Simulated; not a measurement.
# Ga4Br4Te4, r2SCAN: a self-consistent calculation at fixed positions

Program: an electronic-structure code (development build), plane waves with its own PAW datasets. The cell is a known structure type with other elements put in, at an estimated volume, with no exact symmetry. It was generated, and needn't be a real material.

## Input

Lengths are in Å, energies in eV and positions fractional. Keys for the starting density, mixing and convergence are left out.

```yaml
crystal:
  lattice:
    - [6.21314166, 0.11789075, -0.0064819]
    - [0.29142241, 15.13475831, -0.35768355]
    - [-0.00452148, -0.10093089, 4.29630336]
  atoms:
    - { symbol: Ga, position: [0.008074, 0.323517, 0.01975] }
    - { symbol: Ga, position: [0.989282, 0.681491, 0.982974] }
    - { symbol: Ga, position: [0.541738, 0.183778, 0.542613] }
    - { symbol: Ga, position: [0.471687, 0.807295, 0.585013] }
    - { symbol: Br, position: [0.257524, 0.429427, 0.977725] }
    - { symbol: Br, position: [0.719149, 0.569837, 0.068111] }
    - { symbol: Br, position: [0.803311, 0.069884, 0.519496] }
    - { symbol: Br, position: [0.208103, 0.944234, 0.52773] }
    - { symbol: Te, position: [0.296314, 0.168901, 0.998542] }
    - { symbol: Te, position: [0.786887, 0.851518, 0.955143] }
    - { symbol: Te, position: [0.721203, 0.345487, 0.567709] }
    - { symbol: Te, position: [0.258818, 0.67707, 0.484577] }
kpoints:
  mp_grid: { grid: [3, 2, 4], shift: [0.5, 0.0, 0.0] }
magnetization:
  spin_polarized: false
scf:
  occupations: { method: gaussian, width: 0.0739 }
  lower_state_search: "off"
hamiltonian:
  pseudopotentials: { kind: paw }
  xc: r2scan
basis:
  ecutwfc: 500
```

## Result

- Free energy: -54317.8121 eV per cell, -4526.4843 eV per atom (its zero depends on the PAW datasets)
- Energy extrapolated to zero smearing: -54317.8121 eV per cell
- Valence electrons: 144
- k-points at the start of the run: 14
- Spin: not polarised

Electrons near each atom are the smooth valence density's integral over a sphere (radii in Å: Ga 1.40, Br 1.40, Te 1.40). The spheres may overlap, only waves up to 11 Å⁻¹ are summed, and the values aren't ionic charges.

| Atom | Electrons |
|---|---|
| Ga 1 | 11.91 |
| Ga 2 | 11.82 |
| Ga 3 | 12.06 |
| Ga 4 | 11.89 |
| Br 5 | 6.12 |
| Br 6 | 6.04 |
| Br 7 | 6.10 |
| Br 8 | 6.03 |
| Te 9 | 14.10 |
| Te 10 | 13.99 |
| Te 11 | 14.05 |
| Te 12 | 14.17 |

Long-wave Fourier components of the smooth valence density, as its integral over the cell times exp(-iG·r), in electrons:

| h k l | d, Å | Re | Im |
|---|---|---|---|
| 0 1 0 | 15.114 | 0.13 | -0.14 |
| 0 2 0 | 7.557 | -41.5 | 2.36 |
| 1 0 0 | 6.210 | -1.52 | 0.95 |
| 1 1 0 | 5.822 | -8.47 | 6.46 |
| 1 -1 0 | 5.668 | -16.3 | -6.13 |
| 0 3 0 | 5.038 | 2.70 | -3.78 |
| 1 2 0 | 4.890 | -19.9 | 10.2 |
| 1 -2 0 | 4.710 | 29.7 | -1.09 |
| 0 0 1 | 4.293 | 1.94 | 15.3 |
| 0 1 -1 | 4.181 | -6.94 | -6.91 |
| 0 1 1 | 4.079 | -8.90 | 3.35 |
| 1 3 0 | 3.987 | 32.2 | -0.82 |
| 1 -3 0 | 3.841 | 41.6 | -2.47 |
| 0 2 -1 | 3.810 | 10.7 | 10.1 |

This state isn't known to be the ground state.
